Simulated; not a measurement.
# PdCoO2, HSE06: a self-consistent calculation at fixed positions

Program: an electronic-structure code (development build), plane waves with its own PAW datasets. The cell matches entry 4515175 of the Crystallography Open Database, at 1.048 times its volume per atom.

## Input

Lengths are in Å, energies in eV and positions fractional. Keys for the starting density, mixing and convergence are left out.

```yaml
crystal:
  lattice:
    - [1.44514703, 0.83435526, 6.05488667]
    - [-1.44514703, 0.83435526, 6.05488667]
    - [0.0, -1.66871051, 6.05488667]
  atoms:
    - { symbol: Pd, position: [0.0, 0.0, 0.0] }
    - { symbol: Co, position: [0.5, 0.5, 0.5] }
    - { symbol: O, position: [0.11215, 0.11215, 0.11215] }
    - { symbol: O, position: [0.88785, 0.88785, 0.88785] }
kpoints:
  mp_grid: { grid: [4, 4, 4], shift: [0, 0, 0] }
magnetization:
  spin_polarized: false
scf:
  occupations: { method: fermi_dirac }
hamiltonian:
  pseudopotentials: { kind: paw }
  xc: hse06
basis:
  ecutwfc: 420
```

## Result

The hybrid ran on the mesh above. Its free energy and density were then corrected to a 7×7×7 mesh, by adding the change that a PBE run showed between the two meshes.

- Free energy: -13232.8180 eV per cell, -3308.2045 eV per atom (its zero depends on the PAW datasets)
- Valence electrons: 47
- k-points at the start of the run: 13
- Spin: not polarised

Electrons near each atom are the smooth valence density's integral over a sphere (radii in Å: Pd 1.40, Co 1.39, O 0.95). The spheres may overlap, only waves up to 11 Å⁻¹ are summed, and the values aren't ionic charges.

| Atom | Electrons |
|---|---|
| Pd 1 | 17.28 |
| Co 2 | 17.55 |
| O 3 | 5.73 |
| O 4 | 5.73 |

Long-wave Fourier components of the smooth valence density, as its integral over the cell times exp(-iG·r), in electrons:

| h k l | d, Å | Re | Im |
|---|---|---|---|
| 1 1 1 | 6.055 | -5.29 | 0.00 |
| 2 2 2 | 3.027 | 20.1 | 0.00 |
| 0 1 0 | 2.480 | 4.33 | 0.00 |
| 1 0 0 | 2.480 | 4.33 | 0.00 |
| 0 0 1 | 2.480 | 4.33 | 0.00 |
| 1 1 0 | 2.413 | 21.6 | 0.00 |
| 0 1 1 | 2.413 | 21.6 | 0.00 |
| 1 0 1 | 2.413 | 21.6 | 0.00 |
| 1 2 1 | 2.192 | 12.3 | 0.00 |
| 2 1 1 | 2.192 | 12.3 | 0.00 |
| 1 1 2 | 2.192 | 12.3 | 0.00 |
| 2 2 1 | 2.061 | -7.79 | 0.00 |
| 1 2 2 | 2.061 | -7.79 | 0.00 |
| 2 1 2 | 2.061 | -7.79 | 0.00 |

This state isn't known to be the ground state.
